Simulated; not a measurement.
# TlSe2Ni2, a composed functional: a self-consistent calculation at fixed positions

Program: an electronic-structure code (development build), plane waves with its own PAW datasets. The cell is a known structure type with other elements put in, then strained and with its atoms displaced. It was generated, and needn't be a real material.

## Input

Lengths are in Å, energies in eV and positions fractional. Keys for the starting density, mixing and convergence are left out.

```yaml
crystal:
  lattice:
    - [-0.018589, 3.744054, -0.004521]
    - [3.705098, -0.018589, -0.008723]
    - [1.858555, 1.870663, -6.437886]
  atoms:
    - { symbol: Tl, position: [0.920961, 0.97938, 0.008724] }
    - { symbol: Se, position: [0.353508, 0.30275, 0.280749] }
    - { symbol: Se, position: [0.657316, 0.660066, 0.698677] }
    - { symbol: Ni, position: [0.782216, 0.233183, 0.47263], spin: 2.0 }
    - { symbol: Ni, position: [0.309794, 0.749848, 0.453559], spin: 2.0 }
kpoints:
  mp_grid: { grid: [5, 5, 3], shift: [0, 0, 0] }
magnetization:
  spin_polarized: true
scf:
  occupations: { method: fermi_dirac }
hamiltonian:
  pseudopotentials: { kind: paw }
  xc:
    exchange: pbe
    correlation: pbe
    exx: { coeff: 0.141, omega: 0.145 }
basis:
  ecutwfc: 420
```

## Result

- Free energy: -34063.2602 eV per cell, -6812.6520 eV per atom (its zero depends on the PAW datasets)
- Energy extrapolated to zero smearing: -34063.2128 eV per cell
- Valence electrons: 81
- k-points at the start of the run: 38
- Spin: collinear, with every site's spin moment under 0.01 μB

Electrons near each atom are the smooth valence density's integral over a sphere (radii in Å: Tl 1.40, Se 1.40, Ni 1.38). The spheres may overlap, only waves up to 11 Å⁻¹ are summed, and the values aren't ionic charges.

| Atom | Electrons |
|---|---|
| Tl 1 | 11.23 |
| Se 2 | 15.71 |
| Se 3 | 15.19 |
| Ni 4 | 18.23 |
| Ni 5 | 18.30 |

Long-wave Fourier components of the smooth valence density, as the integral over the cell of the density times exp(-iG·r), in electrons:

| h k l | d, Å | Re | Im |
|---|---|---|---|
| 0 0 1 | 6.431 | -29.0 | -8.77 |
| 1 0 1 | 3.597 | -7.26 | 2.97 |
| 1 0 0 | 3.592 | -9.15 | 5.08 |
| 0 1 1 | 3.565 | -9.66 | -2.65 |
| 0 1 0 | 3.556 | -0.72 | -0.06 |
| 0 0 2 | 3.216 | 12.8 | 9.19 |
| 1 0 2 | 2.824 | 25.6 | 4.39 |
| 1 0 -1 | 2.817 | 28.2 | -0.50 |
| 0 1 2 | 2.810 | 21.4 | 3.42 |
| 0 1 -1 | 2.797 | 23.6 | 2.75 |
| 1 -1 0 | 2.647 | 0.92 | 7.77 |
| 1 1 1 | 2.620 | -1.42 | 6.12 |
| 1 -1 -1 | 2.449 | 23.7 | -10.7 |
| 1 -1 1 | 2.446 | 21.7 | -0.40 |

This state isn't known to be the ground state.
